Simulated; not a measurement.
# Cl4Be2, PBE: a self-consistent calculation at fixed positions

Program: an electronic-structure code (development build), plane waves with its own PAW datasets. The cell is a known structure type with other elements put in, at an estimated volume. It was generated, and needn't be a real material.

## Input

Lengths are in Å, energies in eV and positions fractional. Keys for the starting density, mixing and convergence are left out.

```yaml
crystal:
  lattice:
    - [0.0, 0.0, 5.311181]
    - [5.336094, 0.0, 0.0]
    - [2.668047, 4.984921, -2.655591]
  atoms:
    - { symbol: Cl, position: [0.11501, 0.09919, 0.23002] }
    - { symbol: Cl, position: [0.88499, 0.90081, 0.76998] }
    - { symbol: Cl, position: [0.38499, 0.32921, 0.76998] }
    - { symbol: Cl, position: [0.61501, 0.67079, 0.23002] }
    - { symbol: Be, position: [0.25, 0.0, 0.0] }
    - { symbol: Be, position: [0.75, 0.0, 0.0] }
kpoints:
  mp_grid: { grid: [4, 4, 4], shift: [0.0, 0.0, 0.5] }
magnetization:
  spin_polarized: false
scf:
  occupations: { method: fermi_dirac }
  lower_state_search: "off"
hamiltonian:
  pseudopotentials: { kind: paw }
  xc: pbe
basis:
  ecutwfc: 420
```

## Result

- Free energy: -4511.9342 eV per cell, -751.9890 eV per atom (its zero depends on the PAW datasets)
- Energy extrapolated to zero smearing: -4511.9342 eV per cell
- Valence electrons: 32
- k-points at the start of the run: 17
- Spin: not polarised

Electrons near each atom are the smooth valence density's integral over a sphere (radii in Å: Cl 1.28, Be 1.31). The spheres may overlap, only waves up to 11 Å⁻¹ are summed, and the values aren't ionic charges.

| Atom | Electrons |
|---|---|
| Cl 1 | 6.27 |
| Cl 2 | 6.27 |
| Cl 3 | 6.27 |
| Cl 4 | 6.27 |
| Be 5 | 2.26 |
| Be 6 | 2.26 |

Long-wave Fourier components of the smooth valence density, as its integral over the cell times exp(-iG·r), in electrons:

| h k l | d, Å | Re | Im |
|---|---|---|---|
| 0 0 1 | 4.985 | 5.06 | 0.00 |
| 0 1 0 | 4.705 | 5.66 | 0.00 |
| 0 1 1 | 4.705 | 5.66 | 0.00 |
| 1 1 -1 | 3.004 | 13.6 | 0.00 |
| 1 1 1 | 3.004 | -13.6 | 0.00 |
| 1 -1 0 | 3.004 | 13.6 | 0.00 |
| 1 -1 -2 | 3.004 | -13.6 | 0.00 |
| 0 1 2 | 2.821 | -0.94 | 0.00 |
| 0 1 -1 | 2.821 | -0.94 | 0.00 |
| 0 2 1 | 2.668 | -9.54 | 0.00 |
| 2 0 -1 | 2.656 | 11.0 | 0.00 |
| 0 0 2 | 2.493 | -9.15 | 0.00 |
| 0 2 0 | 2.352 | -0.74 | 0.00 |
| 0 2 2 | 2.352 | -0.74 | 0.00 |

This state isn't known to be the ground state.
